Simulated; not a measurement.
# Mg2Cl4, PBE: a self-consistent calculation at fixed positions

Program: an electronic-structure code (development build), plane waves with its own PAW datasets. The cell is disordered. It was generated, and needn't be a real material.

## Input

Lengths are in Å, energies in eV and positions fractional. Keys for the starting density, mixing and convergence are left out.

```yaml
crystal:
  lattice:
    - [4.847694, -0.117872, -0.530992]
    - [-0.001836, 6.124847, 1.133477]
    - [1.523826, -0.803646, 4.363681]
  atoms:
    - { symbol: Mg, position: [0.494155, 0.907657, 0.615152] }
    - { symbol: Mg, position: [0.810459, 0.647471, 0.034961] }
    - { symbol: Cl, position: [0.927389, 0.1676, 0.810804] }
    - { symbol: Cl, position: [0.083308, 0.009598, 0.273338] }
    - { symbol: Cl, position: [0.402246, 0.314129, 0.941618] }
    - { symbol: Cl, position: [0.211722, 0.499589, 0.506959] }
kpoints:
  mp_grid: { grid: [4, 3, 4], shift: [0.5, 0.5, 0.5] }
magnetization:
  spin_polarized: false
scf:
  occupations: { method: fermi_dirac }
  lower_state_search: "off"
hamiltonian:
  pseudopotentials: { kind: paw }
  xc: pbe
basis:
  ecutwfc: 420
```

## Result

- Free energy: -8166.7555 eV per cell, -1361.1259 eV per atom (its zero depends on the PAW datasets)
- Energy extrapolated to zero smearing: -8166.7002 eV per cell
- Valence electrons: 48
- k-points at the start of the run: 24
- Spin: not polarised

Electrons near each atom are the smooth valence density's integral over a sphere (radii in Å: Mg 1.40, Cl 1.28). The spheres may overlap, only waves up to 11 Å⁻¹ are summed, and the values aren't ionic charges.

| Atom | Electrons |
|---|---|
| Mg 1 | 8.54 |
| Mg 2 | 8.52 |
| Cl 3 | 6.19 |
| Cl 4 | 6.17 |
| Cl 5 | 6.18 |
| Cl 6 | 6.14 |

Long-wave Fourier components of the smooth valence density, as its integral over the cell times exp(-iG·r), in electrons:

| h k l | d, Å | Re | Im |
|---|---|---|---|
| 0 1 0 | 6.223 | 2.66 | 0.70 |
| 1 0 0 | 4.747 | 1.17 | -1.28 |
| 0 0 1 | 4.570 | 2.66 | 5.41 |
| 1 -1 0 | 3.859 | 4.71 | 2.04 |
| 1 0 1 | 3.742 | 3.44 | 3.11 |
| 0 1 1 | 3.703 | -2.70 | -0.55 |
| 1 1 0 | 3.695 | -7.84 | -2.45 |
| 0 1 -1 | 3.664 | -9.52 | -4.47 |
| 1 -1 1 | 3.245 | 3.36 | -19.7 |
| 1 1 1 | 3.170 | -0.76 | -2.33 |
| 0 2 0 | 3.111 | 3.77 | -1.20 |
| 1 0 -1 | 2.974 | 5.70 | 15.2 |
| 1 -1 -1 | 2.721 | 17.8 | -5.11 |
| 1 -2 0 | 2.658 | -8.07 | 7.07 |

This state isn't known to be the ground state.
